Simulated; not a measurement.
# K4Zn4As6, PBE: a self-consistent calculation at fixed positions

Program: an electronic-structure code (development build), plane waves with its own PAW datasets. The cell is a known structure type with other elements put in, then strained and with its atoms displaced. It was generated, and needn't be a real material.

## Input

Lengths are in Å, energies in eV and positions fractional. Keys for the starting density, mixing and convergence are left out.

```yaml
crystal:
  lattice:
    - [0.086443, 4.446441, 0.118972]
    - [8.181712, -2.059329, -0.280188]
    - [-0.742874, 1.934117, -9.733739]
  atoms:
    - { symbol: K, position: [0.205914, 0.869997, 0.327066] }
    - { symbol: K, position: [0.72329, 0.142002, 0.683719] }
    - { symbol: K, position: [0.408542, 0.749392, 0.957916] }
    - { symbol: K, position: [0.671184, 0.277384, 0.053109] }
    - { symbol: Zn, position: [0.03546, 0.758956, 0.683012] }
    - { symbol: Zn, position: [0.963371, 0.260545, 0.311232] }
    - { symbol: Zn, position: [0.402384, 0.474025, 0.670881] }
    - { symbol: Zn, position: [0.602324, 0.535637, 0.350507] }
    - { symbol: As, position: [0.057445, 0.016698, 0.892067] }
    - { symbol: As, position: [0.908636, 0.982417, 0.12926] }
    - { symbol: As, position: [0.181214, 0.522455, 0.215772] }
    - { symbol: As, position: [0.914732, 0.492242, 0.816155] }
    - { symbol: As, position: [0.315901, 0.230481, 0.466284] }
    - { symbol: As, position: [0.647571, 0.768893, 0.537229] }
kpoints:
  mp_grid: { grid: [4, 3, 2], shift: [0.0, 0.0, 0.0] }
magnetization:
  spin_polarized: false
scf:
  occupations: { method: fermi_dirac }
  lower_state_search: "off"
hamiltonian:
  pseudopotentials: { kind: paw }
  xc: pbe
basis:
  ecutwfc: 420
```

## Result

- Free energy: -48566.0326 eV per cell, -3469.0023 eV per atom (its zero depends on the PAW datasets)
- Energy extrapolated to zero smearing: -48565.8778 eV per cell
- Valence electrons: 174
- k-points at the start of the run: 14
- Spin: not polarised

Electrons near each atom are the smooth valence density's integral over a sphere (radii in Å: K 1.40, Zn 1.40, As 1.40). The spheres may overlap, only waves up to 11 Å⁻¹ are summed, and the values aren't ionic charges.

| Atom | Electrons |
|---|---|
| K 1 | 7.95 |
| K 2 | 7.90 |
| K 3 | 7.90 |
| K 4 | 7.92 |
| Zn 5 | 11.11 |
| Zn 6 | 11.22 |
| Zn 7 | 11.08 |
| Zn 8 | 11.15 |
| As 9 | 13.97 |
| As 10 | 13.98 |
| As 11 | 14.06 |
| As 12 | 14.00 |
| As 13 | 13.92 |
| As 14 | 13.99 |

Long-wave Fourier components of the smooth valence density, as its integral over the cell times exp(-iG·r), in electrons:

| h k l | d, Å | Re | Im |
|---|---|---|---|
| 0 0 1 | 9.800 | -10.7 | -1.65 |
| 0 1 0 | 8.212 | -9.78 | 1.78 |
| 0 1 -1 | 6.461 | 26.1 | -0.69 |
| 0 1 1 | 6.140 | 1.86 | -0.80 |
| 0 0 2 | 4.900 | -15.2 | 3.80 |
| 0 1 -2 | 4.307 | 16.0 | 5.10 |
| 1 0 0 | 4.284 | 20.4 | -1.30 |
| 1 -1 0 | 4.185 | 20.0 | 8.03 |
| 1 0 1 | 4.163 | 16.9 | 4.13 |
| 1 -1 1 | 4.117 | -2.14 | -1.15 |
| 0 1 2 | 4.115 | 35.4 | -4.42 |
| 0 2 0 | 4.106 | 8.06 | 1.38 |
| 0 2 -1 | 3.859 | 29.4 | 2.40 |
| 1 0 -1 | 3.724 | 31.7 | 4.09 |

This state isn't known to be the ground state.
